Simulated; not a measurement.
# Ca2C2O8, r2SCAN: a self-consistent calculation at fixed positions

Program: an electronic-structure code (development build), plane waves with its own PAW datasets. The cell is a known structure type with other elements put in, at an estimated volume. It was generated, and needn't be a real material.

## Input

Lengths are in Å, energies in eV and positions fractional. Keys for the starting density, mixing and convergence are left out.

```yaml
crystal:
  lattice:
    - [0.0, 4.976822, 0.0]
    - [4.976822, 0.0, 0.0]
    - [2.488411, 2.488411, -5.398242]
  atoms:
    - { symbol: Ca, position: [0.875, 0.625, 0.75] }
    - { symbol: Ca, position: [0.125, 0.375, 0.25] }
    - { symbol: C, position: [0.375, 0.125, 0.75] }
    - { symbol: C, position: [0.625, 0.875, 0.25] }
    - { symbol: O, position: [0.2197, 0.3647, 0.5682] }
    - { symbol: O, position: [0.8647, 0.2121, 0.0682] }
    - { symbol: O, position: [0.7121, 0.0671, 0.5682] }
    - { symbol: O, position: [0.5671, 0.7197, 0.0682] }
    - { symbol: O, position: [0.7803, 0.6353, 0.4318] }
    - { symbol: O, position: [0.1353, 0.7879, 0.9318] }
    - { symbol: O, position: [0.2879, 0.9329, 0.4318] }
    - { symbol: O, position: [0.4329, 0.2803, 0.9318] }
kpoints:
  mp_grid: { grid: [4, 4, 4], shift: [0.0, 0.0, 0.0] }
magnetization:
  spin_polarized: false
scf:
  occupations: { method: methfessel_paxton, width: 0.1329 }
  lower_state_search: "off"
hamiltonian:
  pseudopotentials: { kind: paw }
  xc: r2scan
basis:
  ecutwfc: 500
```

## Result

- Free energy: -8678.6586 eV per cell, -723.2216 eV per atom (its zero depends on the PAW datasets)
- Energy extrapolated to zero smearing: -8678.6593 eV per cell
- Valence electrons: 76
- k-points at the start of the run: 14
- Spin: not polarised

Electrons near each atom are the smooth valence density's integral over a sphere (radii in Å: Ca 1.40, C 1.06, O 0.95). The spheres may overlap, only waves up to 11 Å⁻¹ are summed, and the values aren't ionic charges.

| Atom | Electrons |
|---|---|
| Ca 1 | 8.75 |
| Ca 2 | 8.75 |
| C 3 | 3.27 |
| C 4 | 3.27 |
| O 5 | 5.45 |
| O 6 | 5.45 |
| O 7 | 5.45 |
| O 8 | 5.45 |
| O 9 | 5.45 |
| O 10 | 5.45 |
| O 11 | 5.45 |
| O 12 | 5.45 |

Long-wave Fourier components of the smooth valence density, as its integral over the cell times exp(-iG·r), in electrons:

| h k l | d, Å | Re | Im |
|---|---|---|---|
| 0 1 0 | 4.520 | -3.32 | 0.00 |
| 0 1 1 | 4.520 | -3.32 | 0.00 |
| 1 0 0 | 4.520 | 3.32 | 0.00 |
| 1 0 1 | 4.520 | -3.32 | 0.00 |
| 1 1 0 | 2.948 | -15.0 | 0.00 |
| 1 1 2 | 2.948 | 15.0 | 0.00 |
| 1 -1 1 | 2.948 | 15.0 | 0.00 |
| 1 -1 -1 | 2.948 | -15.0 | 0.00 |
| 0 1 2 | 2.916 | -0.45 | 0.00 |
| 0 1 -1 | 2.916 | -0.45 | 0.00 |
| 1 0 2 | 2.916 | 0.45 | 0.00 |
| 1 0 -1 | 2.916 | -0.45 | 0.00 |
| 0 0 2 | 2.699 | 7.57 | 0.00 |
| 0 2 1 | 2.488 | -7.11 | 0.00 |

This state isn't known to be the ground state.
